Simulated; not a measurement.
# LuBaS2, HSE06: a self-consistent calculation at fixed positions

Program: an electronic-structure code (development build), plane waves with its own PAW datasets. The cell is a known structure type with other elements put in, at an estimated volume. It was generated, and needn't be a real material.

## Input

Lengths are in Å, energies in eV and positions fractional. Keys for the starting density, mixing and convergence are left out.

```yaml
crystal:
  lattice:
    - [3.999276, 0.0, 0.0]
    - [-1.999638, 3.46348, 0.0]
    - [-1.999638, 1.154493, 7.383145]
  atoms:
    - { symbol: Lu, position: [0.5, 0.5, 0.5] }
    - { symbol: Ba, position: [0.0, 0.0, 0.0] }
    - { symbol: S, position: [0.23369, 0.76631, 0.70107] }
    - { symbol: S, position: [0.76631, 0.23369, 0.29893] }
kpoints:
  mp_grid: { grid: [3, 3, 2], shift: [0, 0, 0] }
magnetization:
  spin_polarized: false
scf:
  occupations: { method: fermi_dirac, width: 0.0118 }
hamiltonian:
  pseudopotentials: { kind: paw }
  xc: hse06
basis:
  ecutwfc: 420
```

## Result

The hybrid ran on the mesh above. Its free energy and density were then corrected to a 5×5×3 mesh, by adding the change that a PBE run showed between the two meshes.

- Free energy: -22500.0544 eV per cell, -5625.0136 eV per atom (its zero depends on the PAW datasets)
- Valence electrons: 47
- k-points at the start of the run: 8
- Spin: not polarised

Electrons near each atom are the smooth valence density's integral over a sphere (radii in Å: Lu 1.40, Ba 1.40, S 1.32). The spheres may overlap, only waves up to 11 Å⁻¹ are summed, and the values aren't ionic charges.

| Atom | Electrons |
|---|---|
| Lu 1 | 22.78 |
| Ba 2 | 7.41 |
| S 3 | 5.43 |
| S 4 | 5.43 |

Long-wave Fourier components of the smooth valence density, as its integral over the cell times exp(-iG·r), in electrons:

| h k l | d, Å | Re | Im |
|---|---|---|---|
| 0 0 1 | 7.383 | -18.2 | 0.00 |
| 0 0 2 | 3.692 | 17.8 | 0.00 |
| 1 0 0 | 3.422 | -13.5 | 0.00 |
| 1 -1 -1 | 3.422 | -13.5 | 0.00 |
| 0 1 0 | 3.422 | -13.5 | 0.00 |
| 0 1 1 | 3.306 | 16.0 | 0.00 |
| 1 0 -1 | 3.306 | 16.0 | 0.00 |
| 1 -1 0 | 3.306 | 16.0 | 0.00 |
| 0 1 -1 | 2.936 | 24.9 | 0.00 |
| 1 0 1 | 2.936 | 24.9 | 0.00 |
| 1 -1 -2 | 2.936 | 24.9 | 0.00 |
| 0 1 2 | 2.728 | -11.2 | 0.00 |
| 1 0 -2 | 2.728 | -11.2 | 0.00 |
| 1 -1 1 | 2.728 | -11.2 | 0.00 |

This state isn't known to be the ground state.
